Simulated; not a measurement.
# V2Ti4O8, PBE +U: a self-consistent calculation at fixed positions

Program: an electronic-structure code (development build), plane waves with its own PAW datasets. The cell is a known structure type with other elements put in, at an estimated volume. It was generated, and needn't be a real material.

## Input

Lengths are in Å, energies in eV and positions fractional. Keys for the starting density, mixing and convergence are left out.

```yaml
crystal:
  lattice:
    - [0.0, 4.15885671, 4.15885671]
    - [4.15885671, 0.0, 4.15885671]
    - [4.15885671, 4.15885671, 0.0]
  atoms:
    - { symbol: V, position: [0.125, 0.125, 0.125], spin: 2.0 }
    - { symbol: V, position: [0.875, 0.875, 0.875], spin: 2.0 }
    - { symbol: Ti, position: [0.5, 0.5, 0.5], spin: 1.0 }
    - { symbol: Ti, position: [0.0, 0.5, 0.5], spin: -1.0 }
    - { symbol: Ti, position: [0.5, 0.5, 0.0], spin: -1.0 }
    - { symbol: Ti, position: [0.5, 0.0, 0.5], spin: -1.0 }
    - { symbol: O, position: [0.2606, 0.2606, 0.2606] }
    - { symbol: O, position: [0.2818, 0.7394, 0.7394] }
    - { symbol: O, position: [0.2606, 0.2606, 0.7182] }
    - { symbol: O, position: [0.7394, 0.2818, 0.7394] }
    - { symbol: O, position: [0.7182, 0.2606, 0.2606] }
    - { symbol: O, position: [0.7394, 0.7394, 0.7394] }
    - { symbol: O, position: [0.2606, 0.7182, 0.2606] }
    - { symbol: O, position: [0.7394, 0.7394, 0.2818] }
kpoints:
  mp_grid: { grid: [4, 4, 4], shift: [0.0, 0.0, 0.0] }
magnetization:
  spin_polarized: true
scf:
  occupations: { method: fermi_dirac }
hamiltonian:
  pseudopotentials: { kind: paw }
  xc: pbe
  hubbard:
    projectors: all-electron-ortho-atomic
    sites:
      - { species: Ti, l: d, u_eff: 6.6 }
      - { species: V, l: d, u_eff: 4.46 }
basis:
  ecutwfc: 420
```

## Result

- Free energy: -20353.3566 eV per cell, -1453.8112 eV per atom (its zero depends on the PAW datasets)
- Energy extrapolated to zero smearing: -20353.3566 eV per cell
- Valence electrons: 122
- k-points at the start of the run: 36 (the crystal's symmetry wasn't imposed)
- Spin: collinear
- Total spin moment of the cell: about 4.0 μB

Electrons near each atom are the smooth valence density's integral over a sphere (radii in Å: V 1.40, Ti 1.40, O 0.95). The spheres may overlap, only waves up to 11 Å⁻¹ are summed, and the values aren't ionic charges. The spin moments are the program's own, from other spheres that don't overlap.

| Atom | Electrons | Spin moment, μB |
|---|---|---|
| V 1 | 12.76 | 2.03 |
| V 2 | 12.76 | 2.03 |
| Ti 3 | 11.89 | 0.73 |
| Ti 4 | 11.89 | -0.66 |
| Ti 5 | 11.89 | -0.66 |
| Ti 6 | 11.88 | -0.66 |
| O 7 | 5.91 | 0.00 |
| O 8 | 5.91 | 0.00 |
| O 9 | 5.91 | 0.01 |
| O 10 | 5.91 | 0.01 |
| O 11 | 5.92 | -0.01 |
| O 12 | 5.92 | 0.00 |
| O 13 | 5.91 | 0.01 |
| O 14 | 5.91 | 0.01 |

Long-wave Fourier components of the smooth valence density, as its integral over the cell times exp(-iG·r), in electrons:

| h k l | d, Å | Re | Im |
|---|---|---|---|
| 0 0 1 | 4.802 | -8.27 | 0.00 |
| 0 1 0 | 4.802 | -8.20 | 0.00 |
| 1 0 0 | 4.802 | -8.35 | -0.04 |
| 1 1 1 | 4.802 | 8.29 | 0.04 |
| 0 1 1 | 4.159 | 0.11 | 0.00 |
| 1 0 1 | 4.159 | -0.02 | 0.00 |
| 0 1 -1 | 2.941 | 17.3 | 0.00 |
| 1 0 -1 | 2.941 | 17.2 | -0.06 |
| 1 1 2 | 2.941 | -17.2 | 0.06 |
| 1 2 1 | 2.941 | -17.2 | 0.06 |
| 1 -1 0 | 2.941 | 17.3 | -0.06 |
| 2 1 1 | 2.941 | -17.1 | 0.13 |
| 0 1 2 | 2.508 | -21.9 | 0.00 |
| 0 2 1 | 2.508 | -21.6 | 0.00 |

This state isn't known to be the ground state.
